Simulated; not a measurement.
# TmRh2Sn2, PBE: a self-consistent calculation at fixed positions

Program: an electronic-structure code (development build), plane waves with its own PAW datasets. The cell is a known structure type with other elements put in, then strained and with its atoms displaced. It was generated, and needn't be a real material.

## Input

Lengths are in Å, energies in eV and positions fractional. Keys for the starting density, mixing and convergence are left out.

```yaml
crystal:
  lattice:
    - [-0.029964, 4.345534, -0.039951]
    - [4.313511, -0.029964, 0.001583]
    - [2.1398, 2.207584, -5.477919]
  atoms:
    - { symbol: Tm, position: [0.02703, 0.017374, 0.998699] }
    - { symbol: Rh, position: [0.751323, 0.242199, 0.48333] }
    - { symbol: Rh, position: [0.199285, 0.707845, 0.525541] }
    - { symbol: Sn, position: [0.362815, 0.31214, 0.256927] }
    - { symbol: Sn, position: [0.643943, 0.60893, 0.716647] }
kpoints:
  mp_grid: { grid: [5, 5, 4], shift: [0.5, 0.5, 0.5] }
magnetization:
  spin_polarized: false
scf:
  occupations: { method: fermi_dirac }
  lower_state_search: "off"
hamiltonian:
  pseudopotentials: { kind: paw }
  xc: pbe
basis:
  ecutwfc: 420
```

## Result

- Free energy: -37767.1557 eV per cell, -7553.4311 eV per atom (its zero depends on the PAW datasets)
- Energy extrapolated to zero smearing: -37766.9357 eV per cell
- Valence electrons: 85
- k-points at the start of the run: 50
- Spin: not polarised

Electrons near each atom are the smooth valence density's integral over a sphere (radii in Å: Tm 1.40, Rh 1.40, Sn 1.40). The spheres may overlap, only waves up to 11 Å⁻¹ are summed, and the values aren't ionic charges.

| Atom | Electrons |
|---|---|
| Tm 1 | 20.80 |
| Rh 2 | 16.51 |
| Rh 3 | 16.60 |
| Sn 4 | 12.64 |
| Sn 5 | 12.87 |

Long-wave Fourier components of the smooth valence density, as its integral over the cell times exp(-iG·r), in electrons:

| h k l | d, Å | Re | Im |
|---|---|---|---|
| 0 0 1 | 5.458 | -12.1 | 0.73 |
| 1 0 1 | 4.062 | 3.30 | -3.91 |
| 0 1 0 | 4.012 | 3.59 | -5.40 |
| 1 0 0 | 4.011 | 9.34 | -2.17 |
| 0 1 1 | 4.011 | 3.64 | -6.66 |
| 1 -1 0 | 3.082 | 10.1 | -5.41 |
| 1 1 1 | 3.040 | 10.2 | -5.32 |
| 1 0 2 | 2.815 | 25.3 | -0.76 |
| 0 1 -1 | 2.782 | 32.8 | 1.26 |
| 0 1 2 | 2.780 | 28.9 | 3.66 |
| 1 0 -1 | 2.765 | 21.7 | -5.08 |
| 0 0 2 | 2.729 | 19.4 | -3.25 |
| 1 -1 1 | 2.699 | 31.7 | -0.84 |
| 1 1 2 | 2.670 | 32.7 | 1.04 |

This state isn't known to be the ground state.
